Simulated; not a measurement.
# Cu2F4, PBE: a self-consistent calculation at fixed positions

Program: an electronic-structure code (development build), plane waves with its own PAW datasets. The cell is a known structure type with other elements put in, at an estimated volume. It was generated, and needn't be a real material.

## Input

Lengths are in Å, energies in eV and positions fractional. Keys for the starting density, mixing and convergence are left out.

```yaml
crystal:
  lattice:
    - [4.70937294, 0.0, 0.0]
    - [0.0, 4.70937294, 0.0]
    - [0.0, 0.0, 3.0957142]
  atoms:
    - { symbol: Cu, position: [0.0, 0.0, 0.0], spin: 1.0 }
    - { symbol: Cu, position: [0.5, 0.5, 0.5], spin: -1.0 }
    - { symbol: F, position: [0.304, 0.304, 0.0] }
    - { symbol: F, position: [0.696, 0.696, 0.0] }
    - { symbol: F, position: [0.804, 0.196, 0.5] }
    - { symbol: F, position: [0.196, 0.804, 0.5] }
kpoints:
  mp_grid: { grid: [4, 4, 6], shift: [0.0, 0.0, 0.5] }
magnetization:
  spin_polarized: true
scf:
  occupations: { method: fermi_dirac }
hamiltonian:
  pseudopotentials: { kind: paw }
  xc: pbe
basis:
  ecutwfc: 420
```

## Result

- Free energy: -16481.6984 eV per cell, -2746.9497 eV per atom (its zero depends on the PAW datasets)
- Energy extrapolated to zero smearing: -16481.6528 eV per cell
- Valence electrons: 66
- k-points at the start of the run: 21
- Spin: collinear
- Total spin moment of the cell: about -2.0 μB

Electrons near each atom are the smooth valence density's integral over a sphere (radii in Å: Cu 1.40, F 0.96). The spheres may overlap, only waves up to 11 Å⁻¹ are summed, and the values aren't ionic charges. The spin moments are the program's own, from other spheres that don't overlap.

| Atom | Electrons | Spin moment, μB |
|---|---|---|
| Cu 1 | 18.71 | -0.73 |
| Cu 2 | 18.71 | -0.73 |
| F 3 | 6.71 | -0.13 |
| F 4 | 6.71 | -0.13 |
| F 5 | 6.71 | -0.13 |
| F 6 | 6.71 | -0.13 |

Long-wave Fourier components of the smooth valence density, as its integral over the cell times exp(-iG·r), in electrons:

| h k l | d, Å | Re | Im |
|---|---|---|---|
| 1 1 0 | 3.330 | 32.5 | 0.00 |
| 1 -1 0 | 3.330 | 32.5 | 0.00 |
| 0 1 1 | 2.587 | 20.2 | 0.00 |
| 0 1 -1 | 2.587 | 20.2 | 0.00 |
| 1 0 1 | 2.587 | 20.2 | 0.00 |
| 1 0 -1 | 2.587 | 20.2 | 0.00 |
| 0 2 0 | 2.355 | 11.1 | 0.00 |
| 2 0 0 | 2.355 | 11.1 | 0.00 |
| 1 1 1 | 2.267 | -16.0 | 0.00 |
| 1 1 -1 | 2.267 | -16.0 | 0.00 |
| 1 -1 1 | 2.267 | 16.0 | 0.00 |
| 1 -1 -1 | 2.267 | 16.0 | 0.00 |
| 1 2 0 | 2.106 | 9.95 | 0.00 |
| 1 -2 0 | 2.106 | -9.95 | 0.00 |

This state isn't known to be the ground state.
